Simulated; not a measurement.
# FeO3Bi, a composed functional: a self-consistent calculation at fixed positions

Program: an electronic-structure code (development build), plane waves with its own PAW datasets. The cell matches entry 1531017 of the Crystallography Open Database, at 1.016 times its volume per atom.

## Input

Lengths are in Å, energies in eV and positions fractional. Keys for the starting density, mixing and convergence are left out.

```yaml
crystal:
  lattice:
    - [3.97286781, 0.0, 0.0]
    - [0.02773568, 3.97276728, 0.0]
    - [0.02773568, 0.02754468, 3.97267681]
  atoms:
    - { symbol: Fe, position: [0.5, 0.5, 0.5], spin: 4.0 }
    - { symbol: O, position: [0.0, 0.5, 0.5] }
    - { symbol: O, position: [0.5, 0.0, 0.5] }
    - { symbol: O, position: [0.5, 0.5, 0.0] }
    - { symbol: Bi, position: [0.0, 0.0, 0.0] }
kpoints:
  mp_grid: { grid: [5, 5, 5], shift: [0, 0, 0] }
magnetization:
  spin_polarized: true
scf:
  occupations: { method: fermi_dirac }
hamiltonian:
  pseudopotentials: { kind: paw }
  xc: { preset: r2scan0, exx: 0.221 }
basis:
  ecutwfc: 500
```

## Result

- Free energy: -18595.9170 eV per cell, -3719.1834 eV per atom (its zero depends on the PAW datasets)
- Energy extrapolated to zero smearing: -18595.9170 eV per cell
- Valence electrons: 49
- k-points at the start of the run: 19
- Spin: collinear
- Total spin moment of the cell: about 5.0 μB

Electrons near each atom are the smooth valence density's integral over a sphere (radii in Å: Fe 1.40, O 0.95, Bi 1.40). The spheres may overlap, only waves up to 11 Å⁻¹ are summed, and the values aren't ionic charges. The spin moments are the program's own, from other spheres that don't overlap.

| Atom | Electrons | Spin moment, μB |
|---|---|---|
| Fe 1 | 15.95 | 4.12 |
| O 2 | 5.71 | 0.20 |
| O 3 | 5.71 | 0.20 |
| O 4 | 5.71 | 0.20 |
| Bi 5 | 12.22 | -0.01 |

Long-wave Fourier components of the smooth valence density, as its integral over the cell times exp(-iG·r), in electrons:

| h k l | d, Å | Re | Im |
|---|---|---|---|
| 0 0 1 | 3.973 | -8.06 | 0.00 |
| 0 1 0 | 3.973 | -8.06 | 0.00 |
| 1 0 0 | 3.973 | -8.06 | 0.00 |
| 0 1 1 | 2.819 | 13.6 | 0.00 |
| 1 1 0 | 2.819 | 13.6 | 0.00 |
| 1 0 1 | 2.819 | 13.6 | 0.00 |
| 0 1 -1 | 2.799 | 13.5 | 0.00 |
| 1 0 -1 | 2.799 | 13.5 | 0.00 |
| 1 -1 0 | 2.799 | 13.5 | 0.00 |
| 1 1 1 | 2.310 | 7.20 | 0.00 |
| 1 1 -1 | 2.288 | 7.07 | 0.00 |
| 1 -1 1 | 2.288 | 7.07 | 0.00 |
| 1 -1 -1 | 2.288 | 7.07 | 0.00 |
| 0 0 2 | 1.986 | 21.7 | 0.00 |

This state isn't known to be the ground state. A hybrid can settle in a wrong state on a partly filled d or f shell, so these values are doubtful.
